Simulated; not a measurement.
# Zn4Tm2, RPBE: a self-consistent calculation at fixed positions

Program: an electronic-structure code (development build), plane waves with its own PAW datasets. The cell is a slab in vacuum. It was generated, and needn't be a real material.

## Input

Lengths are in Å, energies in eV and positions fractional. Keys for the starting density, mixing and convergence are left out.

```yaml
crystal:
  lattice:
    - [7.421858, 0.0, 0.0]
    - [-0.087935, 4.487277, 0.0]
    - [0.0, 0.0, 19.15093816]
  atoms:
    - { symbol: Zn, position: [0.802878, 0.37165, 0.55615751] }
    - { symbol: Zn, position: [0.306492, 0.840685, 0.53184698] }
    - { symbol: Zn, position: [0.448408, 0.434761, 0.52970314] }
    - { symbol: Zn, position: [0.995673, 0.91354, 0.54902908] }
    - { symbol: Tm, position: [0.676213, 0.836056, 0.44384249] }
    - { symbol: Tm, position: [0.092834, 0.423582, 0.45553704] }
kpoints:
  mp_grid: { grid: [3, 4, 1], shift: [0.5, 0.0, 0.0] }
magnetization:
  spin_polarized: false
scf:
  occupations: { method: fermi_dirac }
  lower_state_search: "off"
hamiltonian:
  pseudopotentials: { kind: paw }
  xc: rpbe
efield:
  axis: 3
  dipole_correction: true
  amplitude: -0.231
basis:
  ecutwfc: 420
```

## Result

- Free energy: -39142.5877 eV per cell, -6523.7646 eV per atom (its zero depends on the PAW datasets)
- Energy extrapolated to zero smearing: -39142.1918 eV per cell
- Valence electrons: 94
- k-points at the start of the run: 7
- Spin: not polarised

Electrons near each atom are the smooth valence density's integral over a sphere (radii in Å: Zn 1.40, Tm 1.40). The spheres may overlap, only waves up to 11 Å⁻¹ are summed, and the values aren't ionic charges.

| Atom | Electrons |
|---|---|
| Zn 1 | 11.11 |
| Zn 2 | 11.45 |
| Zn 3 | 11.35 |
| Zn 4 | 11.25 |
| Tm 5 | 20.79 |
| Tm 6 | 20.84 |

Long-wave Fourier components of the smooth valence density, as its integral over the cell times exp(-iG·r), in electrons:

| h k l | d, Å | Re | Im |
|---|---|---|---|
| 0 0 1 | 19.151 | -88.9 | -1.71 |
| 0 0 2 | 9.575 | 74.8 | 2.84 |
| 1 0 0 | 7.420 | 8.56 | 4.05 |
| 1 0 1 | 6.919 | -5.56 | -2.63 |
| 1 0 -1 | 6.919 | -10.2 | -3.22 |
| 0 0 3 | 6.384 | -54.5 | -3.09 |
| 1 0 2 | 5.865 | 1.70 | -0.37 |
| 1 0 -2 | 5.865 | 10.3 | 0.06 |
| 1 0 3 | 4.839 | 2.43 | 3.88 |
| 1 0 -3 | 4.839 | -8.89 | 4.90 |
| 0 0 4 | 4.788 | 31.6 | 2.39 |
| 0 1 0 | 4.487 | -9.19 | 9.87 |
| 0 1 1 | 4.369 | 12.1 | -8.45 |
| 0 1 -1 | 4.369 | 5.89 | -10.0 |

This state isn't known to be the ground state.
